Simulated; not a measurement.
# W8Te16, PBE: a self-consistent calculation at fixed positions

Program: an electronic-structure code (development build), plane waves with its own PAW datasets. The cell is a slab in vacuum. It was generated, and needn't be a real material.

## Input

Lengths are in Å, energies in eV and positions fractional. Keys for the starting density, mixing and convergence are left out.

```yaml
crystal:
  lattice:
    - [6.365125, 0.0, 0.0]
    - [0.184311, -14.647161, 0.0]
    - [0.0, 0.0, 22.53594262]
  atoms:
    - { symbol: W, position: [0.520839, 0.968327, 0.39068458] }
    - { symbol: W, position: [0.544763, 0.968754, 0.55090691] }
    - { symbol: W, position: [0.467807, 0.510793, 0.4520917] }
    - { symbol: W, position: [0.489193, 0.494805, 0.60650719] }
    - { symbol: W, position: [0.929818, 0.010531, 0.48091385] }
    - { symbol: W, position: [0.923589, 0.990993, 0.62282474] }
    - { symbol: W, position: [0.087965, 0.506869, 0.37891169] }
    - { symbol: W, position: [0.113203, 0.498001, 0.54915896] }
    - { symbol: Te, position: [0.350875, 0.092368, 0.47060977] }
    - { symbol: Te, position: [0.33776, 0.08703, 0.61305792] }
    - { symbol: Te, position: [0.715288, 0.595585, 0.39045152] }
    - { symbol: Te, position: [0.767462, 0.583441, 0.54276676] }
    - { symbol: Te, position: [0.329548, 0.326088, 0.38382084] }
    - { symbol: Te, position: [0.383306, 0.340845, 0.55350783] }
    - { symbol: Te, position: [0.659809, 0.847667, 0.45453205] }
    - { symbol: Te, position: [0.677232, 0.862913, 0.62134712] }
    - { symbol: Te, position: [0.859275, 0.395526, 0.46044729] }
    - { symbol: Te, position: [0.896293, 0.383706, 0.62077666] }
    - { symbol: Te, position: [0.130434, 0.876237, 0.39490675] }
    - { symbol: Te, position: [0.150298, 0.890534, 0.54176881] }
    - { symbol: Te, position: [0.839895, 0.132441, 0.37717526] }
    - { symbol: Te, position: [0.869667, 0.134566, 0.54031286] }
    - { symbol: Te, position: [0.211376, 0.636802, 0.45082275] }
    - { symbol: Te, position: [0.215683, 0.629516, 0.62216215] }
kpoints:
  mp_grid: { grid: [3, 2, 1], shift: [0.0, 0.0, 0.0] }
magnetization:
  spin_polarized: false
scf:
  occupations: { method: fermi_dirac }
  lower_state_search: "off"
hamiltonian:
  pseudopotentials: { kind: paw }
  xc: pbe
efield:
  axis: 3
  dipole_correction: true
  amplitude: -0.139
basis:
  ecutwfc: 420
```

## Result

- Free energy: -194738.2584 eV per cell, -8114.0941 eV per atom (its zero depends on the PAW datasets)
- Energy extrapolated to zero smearing: -194737.8901 eV per cell
- Valence electrons: 368
- k-points at the start of the run: 4
- Spin: not polarised

Electrons near each atom are the smooth valence density's integral over a sphere (radii in Å: W 1.40, Te 1.40). The spheres may overlap, only waves up to 11 Å⁻¹ are summed, and the values aren't ionic charges.

| Atom | Electrons |
|---|---|
| W 1 | 12.20 |
| W 2 | 12.61 |
| W 3 | 12.44 |
| W 4 | 12.32 |
| W 5 | 12.58 |
| W 6 | 12.34 |
| W 7 | 12.18 |
| W 8 | 12.49 |
| Te 9 | 14.09 |
| Te 10 | 14.16 |
| Te 11 | 14.29 |
| Te 12 | 14.29 |
| Te 13 | 13.92 |
| Te 14 | 14.07 |
| Te 15 | 14.24 |
| Te 16 | 14.46 |
| Te 17 | 14.02 |
| Te 18 | 14.07 |
| Te 19 | 14.05 |
| Te 20 | 14.24 |
| Te 21 | 13.95 |
| Te 22 | 14.35 |
| Te 23 | 14.30 |
| Te 24 | 14.19 |

Long-wave Fourier components of the smooth valence density, as its integral over the cell times exp(-iG·r), in electrons:

| h k l | d, Å | Re | Im |
|---|---|---|---|
| 0 0 1 | 22.536 | -311 | 6.02 |
| 0 1 0 | 14.647 | 2.16 | 4.40 |
| 0 1 1 | 12.281 | -3.99 | -0.15 |
| 0 1 -1 | 12.281 | -1.04 | -7.99 |
| 0 0 2 | 11.268 | 170 | -8.11 |
| 0 1 2 | 8.931 | 1.94 | -2.82 |
| 0 1 -2 | 8.931 | 5.43 | 8.53 |
| 0 0 3 | 7.512 | -18.8 | 5.55 |
| 0 2 0 | 7.324 | 102 | 8.02 |
| 0 2 1 | 6.965 | -92.7 | 3.01 |
| 0 2 -1 | 6.965 | -82.3 | -15.7 |
| 0 1 3 | 6.684 | 4.08 | 4.33 |
| 0 1 -3 | 6.684 | -15.8 | -5.19 |
| 1 0 0 | 6.365 | 6.95 | -2.19 |

This state isn't known to be the ground state.
